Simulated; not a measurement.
# GdNdIr4, PBE: a self-consistent calculation at fixed positions

Program: an electronic-structure code (development build), plane waves with its own PAW datasets. The cell is a crystal's, with a point defect. It was generated, and needn't be a real material.

## Input

Lengths are in Å, energies in eV and positions fractional. Keys for the starting density, mixing and convergence are left out.

```yaml
crystal:
  lattice:
    - [-0.034734, 3.877535, 3.743719]
    - [3.860691, 0.01021, 3.698775]
    - [3.946908, 3.918808, -0.076008]
  atoms:
    - { symbol: Gd, position: [0.004853, 0.050385, 0.947594] }
    - { symbol: Nd, position: [0.252896, 0.268184, 0.236706] }
    - { symbol: Ir, position: [0.632198, 0.640842, 0.559127] }
    - { symbol: Ir, position: [0.07403, 0.618138, 0.62854] }
    - { symbol: Ir, position: [0.610875, 0.639675, 0.116549] }
    - { symbol: Ir, position: [0.620542, 0.136781, 0.602894] }
kpoints:
  mp_grid: { grid: [4, 4, 4], shift: [0.5, 0.5, 0.0] }
magnetization:
  spin_polarized: false
scf:
  occupations: { method: fermi_dirac }
  lower_state_search: "off"
hamiltonian:
  pseudopotentials: { kind: paw }
  xc: pbe
basis:
  ecutwfc: 420
```

## Result

- Free energy: -64399.9258 eV per cell, -10733.3210 eV per atom (its zero depends on the PAW datasets)
- Energy extrapolated to zero smearing: -64399.2644 eV per cell
- Valence electrons: 100
- k-points at the start of the run: 32
- Spin: not polarised

Electrons near each atom are the smooth valence density's integral over a sphere (radii in Å: Gd 1.40, Nd 1.40, Ir 1.40). The spheres may overlap, only waves up to 11 Å⁻¹ are summed, and the values aren't ionic charges.

| Atom | Electrons |
|---|---|
| Gd 1 | 15.96 |
| Nd 2 | 11.60 |
| Ir 3 | 16.08 |
| Ir 4 | 16.05 |
| Ir 5 | 16.02 |
| Ir 6 | 16.02 |

Long-wave Fourier components of the smooth valence density, as its integral over the cell times exp(-iG·r), in electrons:

| h k l | d, Å | Re | Im |
|---|---|---|---|
| 0 0 1 | 4.531 | -8.45 | 8.37 |
| 1 0 0 | 4.468 | -3.32 | 11.4 |
| 1 1 1 | 4.412 | -2.25 | -11.0 |
| 0 1 0 | 4.398 | -5.94 | 5.45 |
| 0 1 1 | 3.919 | 7.86 | 1.01 |
| 1 0 1 | 3.893 | 4.68 | 3.54 |
| 1 1 0 | 3.758 | -2.08 | -3.82 |
| 1 1 2 | 2.780 | 16.5 | 1.40 |
| 1 0 -1 | 2.756 | 14.3 | -12.5 |
| 1 -1 0 | 2.744 | 15.1 | 1.99 |
| 0 1 -1 | 2.714 | 12.2 | -7.48 |
| 2 1 1 | 2.693 | 16.9 | -6.04 |
| 1 2 1 | 2.671 | 13.7 | -2.75 |
| 0 1 2 | 2.384 | 14.6 | 19.4 |

This state isn't known to be the ground state.
